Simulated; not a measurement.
# YCl6LiCs2, PBE: a self-consistent calculation at fixed positions

Program: an electronic-structure code (development build), plane waves with its own PAW datasets. The cell matches entry 4344486 of the Crystallography Open Database, at 0.972 times its volume per atom.

## Input

Lengths are in Å, energies in eV and positions fractional. Keys for the starting density, mixing and convergence are left out.

```yaml
crystal:
  lattice:
    - [0.0, 5.19382, 5.19382]
    - [5.19382, 0.0, 5.19382]
    - [5.19382, 5.19382, 0.0]
  atoms:
    - { symbol: "Y", position: [0.0, 0.0, 0.0] }
    - { symbol: Cl, position: [0.74954, 0.25046, 0.25046] }
    - { symbol: Cl, position: [0.25046, 0.74954, 0.25046] }
    - { symbol: Cl, position: [0.25046, 0.74954, 0.74954] }
    - { symbol: Cl, position: [0.74954, 0.25046, 0.74954] }
    - { symbol: Cl, position: [0.25046, 0.25046, 0.74954] }
    - { symbol: Cl, position: [0.74954, 0.74954, 0.25046] }
    - { symbol: Li, position: [0.5, 0.5, 0.5] }
    - { symbol: Cs, position: [0.25, 0.25, 0.25] }
    - { symbol: Cs, position: [0.75, 0.75, 0.75] }
kpoints:
  mp_grid: { grid: [3, 3, 3], shift: [0.0, 0.0, 0.0] }
magnetization:
  spin_polarized: false
scf:
  occupations: { method: fermi_dirac }
  lower_state_search: "off"
hamiltonian:
  pseudopotentials: { kind: paw }
  xc: pbe
basis:
  ecutwfc: 420
```

## Result

- Free energy: -21893.2794 eV per cell, -2189.3279 eV per atom (its zero depends on the PAW datasets)
- Energy extrapolated to zero smearing: -21893.2794 eV per cell
- Valence electrons: 74
- k-points at the start of the run: 4
- Spin: not polarised

Electrons near each atom are the smooth valence density's integral over a sphere (radii in Å: Y 1.40, Cl 1.28, Li 1.40, Cs 1.40). The spheres may overlap, only waves up to 11 Å⁻¹ are summed, and the values aren't ionic charges.

| Atom | Electrons |
|---|---|
| Y 1 | 8.89 |
| Cl 2 | 6.26 |
| Cl 3 | 6.26 |
| Cl 4 | 6.26 |
| Cl 5 | 6.26 |
| Cl 6 | 6.26 |
| Cl 7 | 6.26 |
| Li 8 | 2.56 |
| Cs 9 | 6.69 |
| Cs 10 | 6.69 |

Long-wave Fourier components of the smooth valence density, as its integral over the cell times exp(-iG·r), in electrons:

| h k l | d, Å | Re | Im |
|---|---|---|---|
| 0 0 1 | 5.997 | 6.09 | 0.00 |
| 0 1 0 | 5.997 | 6.09 | 0.00 |
| 1 0 0 | 5.997 | 6.09 | 0.00 |
| 1 1 1 | 5.997 | 6.09 | 0.00 |
| 0 1 1 | 5.194 | 9.70 | 0.00 |
| 1 0 1 | 5.194 | 9.70 | 0.00 |
| 1 1 0 | 5.194 | 9.70 | 0.00 |
| 1 2 1 | 3.673 | 7.68 | 0.00 |
| 2 1 1 | 3.673 | 7.68 | 0.00 |
| 0 1 -1 | 3.673 | 7.68 | 0.00 |
| 1 0 -1 | 3.673 | 7.68 | 0.00 |
| 1 1 2 | 3.673 | 7.68 | 0.00 |
| 1 -1 0 | 3.673 | 7.68 | 0.00 |
| 0 1 2 | 3.132 | 3.64 | 0.00 |

This state isn't known to be the ground state.
